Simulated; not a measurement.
# Ni4Mo2, PBE: a self-consistent calculation at fixed positions

Program: an electronic-structure code (development build), plane waves with its own PAW datasets. The cell is a known structure type with other elements put in, then strained and with its atoms displaced. It was generated, and needn't be a real material.

## Input

Lengths are in Å, energies in eV and positions fractional. Keys for the starting density, mixing and convergence are left out.

```yaml
crystal:
  lattice:
    - [-0.003073, 3.327928, 3.379478]
    - [3.333965, -0.032949, 3.409353]
    - [3.301156, 3.324995, -0.00014]
  atoms:
    - { symbol: Ni, position: [0.665472, 0.538247, 0.618735] }
    - { symbol: Ni, position: [0.078957, 0.645389, 0.66508] }
    - { symbol: Ni, position: [0.567589, 0.658395, 0.141236] }
    - { symbol: Ni, position: [0.674858, 0.125473, 0.597281] }
    - { symbol: Mo, position: [0.056901, 0.904631, 0.036289] }
    - { symbol: Mo, position: [0.232248, 0.214858, 0.195228] }
kpoints:
  mp_grid: { grid: [5, 5, 5], shift: [0.0, 0.5, 0.5] }
magnetization:
  spin_polarized: false
scf:
  occupations: { method: gaussian, width: 0.1352 }
  lower_state_search: "off"
hamiltonian:
  pseudopotentials: { kind: paw }
  xc: pbe
basis:
  ecutwfc: 420
```

## Result

- Free energy: -33268.4301 eV per cell, -5544.7384 eV per atom (its zero depends on the PAW datasets)
- Energy extrapolated to zero smearing: -33268.3929 eV per cell
- Valence electrons: 100
- k-points at the start of the run: 63
- Spin: not polarised

Electrons near each atom are the smooth valence density's integral over a sphere (radii in Å: Ni 1.38, Mo 1.40). The spheres may overlap, only waves up to 11 Å⁻¹ are summed, and the values aren't ionic charges.

| Atom | Electrons |
|---|---|
| Ni 1 | 18.35 |
| Ni 2 | 18.33 |
| Ni 3 | 18.36 |
| Ni 4 | 18.52 |
| Mo 5 | 12.81 |
| Mo 6 | 12.86 |

Long-wave Fourier components of the smooth valence density, as the integral over the cell of the density times exp(-iG·r), in electrons:

| h k l | d, Å | Re | Im |
|---|---|---|---|
| 0 1 0 | 3.907 | -11.4 | 13.6 |
| 1 0 0 | 3.861 | -4.88 | 12.5 |
| 1 1 1 | 3.856 | -23.6 | -8.74 |
| 0 0 1 | 3.856 | -8.97 | 8.95 |
| 1 1 0 | 3.394 | 8.69 | -0.91 |
| 1 0 1 | 3.343 | -9.80 | -8.60 |
| 0 1 1 | 3.319 | 5.28 | 0.98 |
| 0 1 -1 | 2.392 | 8.36 | 14.3 |
| 1 2 1 | 2.384 | 12.1 | -4.19 |
| 2 1 1 | 2.371 | 7.39 | -1.62 |
| 1 -1 0 | 2.368 | 5.05 | -8.54 |
| 1 0 -1 | 2.363 | 12.3 | -22.5 |
| 1 1 2 | 2.343 | 8.46 | -3.67 |
| 1 2 0 | 2.052 | 10.3 | 21.9 |

This state isn't known to be the ground state. Spin polarisation was switched off, and a magnetic state may lie much lower.
